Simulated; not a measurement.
# I4O8, r2SCAN: a self-consistent calculation at fixed positions

Program: an electronic-structure code (development build), plane waves with its own PAW datasets. The cell is a known structure type with other elements put in, then strained and with its atoms displaced. It was generated, and needn't be a real material.

## Input

Lengths are in Å, energies in eV and positions fractional. Keys for the starting density, mixing and convergence are left out.

```yaml
crystal:
  lattice:
    - [5.197844, -0.096572, -0.059445]
    - [-0.096572, 5.096783, 0.003114]
    - [-0.094522, 0.004952, 8.15311]
  atoms:
    - { symbol: I, position: [0.040244, 0.002046, 0.02182] }
    - { symbol: I, position: [0.448289, 0.521845, 0.25847] }
    - { symbol: I, position: [0.01567, 0.951255, 0.499539] }
    - { symbol: I, position: [0.524578, 0.444224, 0.728334] }
    - { symbol: O, position: [0.138821, 0.315634, 0.187599] }
    - { symbol: O, position: [0.196024, 0.647054, 0.424949] }
    - { symbol: O, position: [0.839981, 0.699618, 0.690262] }
    - { symbol: O, position: [0.800491, 0.441252, 0.944561] }
    - { symbol: O, position: [0.631001, 0.258292, 0.562226] }
    - { symbol: O, position: [0.685499, 0.855686, 0.30039] }
    - { symbol: O, position: [0.364543, 0.794377, 0.037735] }
    - { symbol: O, position: [0.273801, 0.217208, 0.790178] }
kpoints:
  mp_grid: { grid: [4, 4, 3], shift: [0.5, 0.5, 0.0] }
magnetization:
  spin_polarized: false
scf:
  occupations: { method: fermi_dirac, width: 0.0375 }
  lower_state_search: "off"
hamiltonian:
  pseudopotentials: { kind: paw }
  xc: r2scan
basis:
  ecutwfc: 500
```

## Result

- Free energy: -34634.8531 eV per cell, -2886.2378 eV per atom (its zero depends on the PAW datasets)
- Energy extrapolated to zero smearing: -34634.8386 eV per cell
- Valence electrons: 116
- k-points at the start of the run: 24
- Spin: not polarised

Electrons near each atom are the smooth valence density's integral over a sphere (radii in Å: I 1.40, O 0.95). The spheres may overlap, only waves up to 11 Å⁻¹ are summed, and the values aren't ionic charges.

| Atom | Electrons |
|---|---|
| I 1 | 14.84 |
| I 2 | 15.11 |
| I 3 | 14.92 |
| I 4 | 15.87 |
| O 5 | 5.62 |
| O 6 | 5.69 |
| O 7 | 5.53 |
| O 8 | 5.38 |
| O 9 | 5.76 |
| O 10 | 5.49 |
| O 11 | 5.50 |
| O 12 | 5.74 |

Long-wave Fourier components of the smooth valence density, as its integral over the cell times exp(-iG·r), in electrons:

| h k l | d, Å | Re | Im |
|---|---|---|---|
| 0 0 1 | 8.152 | -2.71 | -1.89 |
| 1 0 0 | 5.194 | 0.18 | -6.89 |
| 0 1 0 | 5.094 | -6.11 | 2.43 |
| 1 0 -1 | 4.427 | 13.3 | -4.10 |
| 1 0 1 | 4.335 | -8.08 | -8.29 |
| 0 1 1 | 4.321 | 13.0 | -8.68 |
| 0 1 -1 | 4.319 | -9.85 | -2.07 |
| 0 0 2 | 4.076 | -0.79 | -5.30 |
| 1 -1 0 | 3.707 | 38.7 | -8.26 |
| 1 1 0 | 3.571 | 34.0 | 2.67 |
| 1 -1 -1 | 3.396 | -27.2 | 1.87 |
| 1 -1 1 | 3.353 | 24.9 | 5.78 |
| 1 1 -1 | 3.289 | -4.97 | -18.8 |
| 1 1 1 | 3.252 | -4.89 | -23.1 |

This state isn't known to be the ground state.
